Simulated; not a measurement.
# SmRh, revPBE with spin-orbit coupling: a self-consistent calculation at fixed positions

Program: an electronic-structure code (development build), plane waves with its own PAW datasets. The cell matches entry 1522389 of the Crystallography Open Database, at 0.969 times its volume per atom.

## Input

Lengths are in Å, energies in eV and positions fractional. Keys for the starting density, mixing and convergence are left out.

```yaml
crystal:
  lattice:
    - [3.43023832, 0.0, 0.0]
    - [0.0, 3.43023832, 0.0]
    - [0.0, 0.0, 3.43023832]
  atoms:
    - { symbol: Sm, position: [0.5, 0.5, 0.5], spin: 5, spin_axis: [0.0, 0.0, 1.0] }
    - { symbol: Rh, position: [0.0, 0.0, 0.0], spin: 1, spin_axis: [0.0, 0.0, 1.0] }
kpoints:
  mp_grid: { grid: [5, 5, 5], shift: [0.5, 0.5, 0.5] }
magnetization:
  noncollinear: true
  spin_orbit: true
scf:
  occupations: { method: fermi_dirac, width: 0.0346 }
hamiltonian:
  pseudopotentials: { kind: paw_fr }
  xc: revpbe
basis:
  ecutwfc: 420
```

## Result

- Free energy: -14671.4246 eV per cell, -7335.7123 eV per atom (its zero depends on the PAW datasets)
- Energy extrapolated to zero smearing: -14671.4077 eV per cell
- Valence electrons: 33
- k-points at the start of the run: 18
- Spin: spinor wavefunctions
- Total spin moment of the cell: about (0.0, 0.0, 5.7) μB

Electrons near each atom are the smooth valence density's integral over a sphere (radii in Å: Sm 1.40, Rh 1.40). The spheres may overlap, only waves up to 11 Å⁻¹ are summed, and the values aren't ionic charges. The spin moments are the program's own, under a smooth weight round each atom that overlaps its neighbours', so an atom can show some of a neighbour's spin and they needn't add up to the total.

| Atom | Electrons | Spin moment (x, y, z), μB |
|---|---|---|
| Sm 1 | 13.92 | 0.00, 0.00, 5.15 |
| Rh 2 | 16.25 | 0.00, 0.00, -0.02 |

Long-wave Fourier components of the smooth valence density, as its integral over the cell times exp(-iG·r), in electrons:

| h k l | d, Å | Re | Im |
|---|---|---|---|
| 0 0 1 | 3.430 | 2.08 | 0.00 |
| 0 1 0 | 3.430 | 2.08 | 0.00 |
| 1 0 0 | 3.430 | 2.08 | 0.00 |
| 0 1 1 | 2.425 | 15.5 | 0.00 |
| 0 1 -1 | 2.425 | 15.5 | 0.00 |
| 1 0 1 | 2.425 | 15.5 | 0.00 |
| 1 0 -1 | 2.425 | 15.5 | 0.00 |
| 1 1 0 | 2.425 | 15.5 | 0.00 |
| 1 -1 0 | 2.425 | 15.5 | 0.00 |
| 1 1 1 | 1.980 | 1.46 | 0.00 |
| 1 1 -1 | 1.980 | 1.46 | 0.00 |
| 1 -1 1 | 1.980 | 1.46 | 0.00 |
| 1 -1 -1 | 1.980 | 1.46 | 0.00 |
| 0 0 2 | 1.715 | 8.82 | 0.00 |

This state isn't known to be the ground state. An open f shell has many self-consistent states, and a run often ends in a higher one.
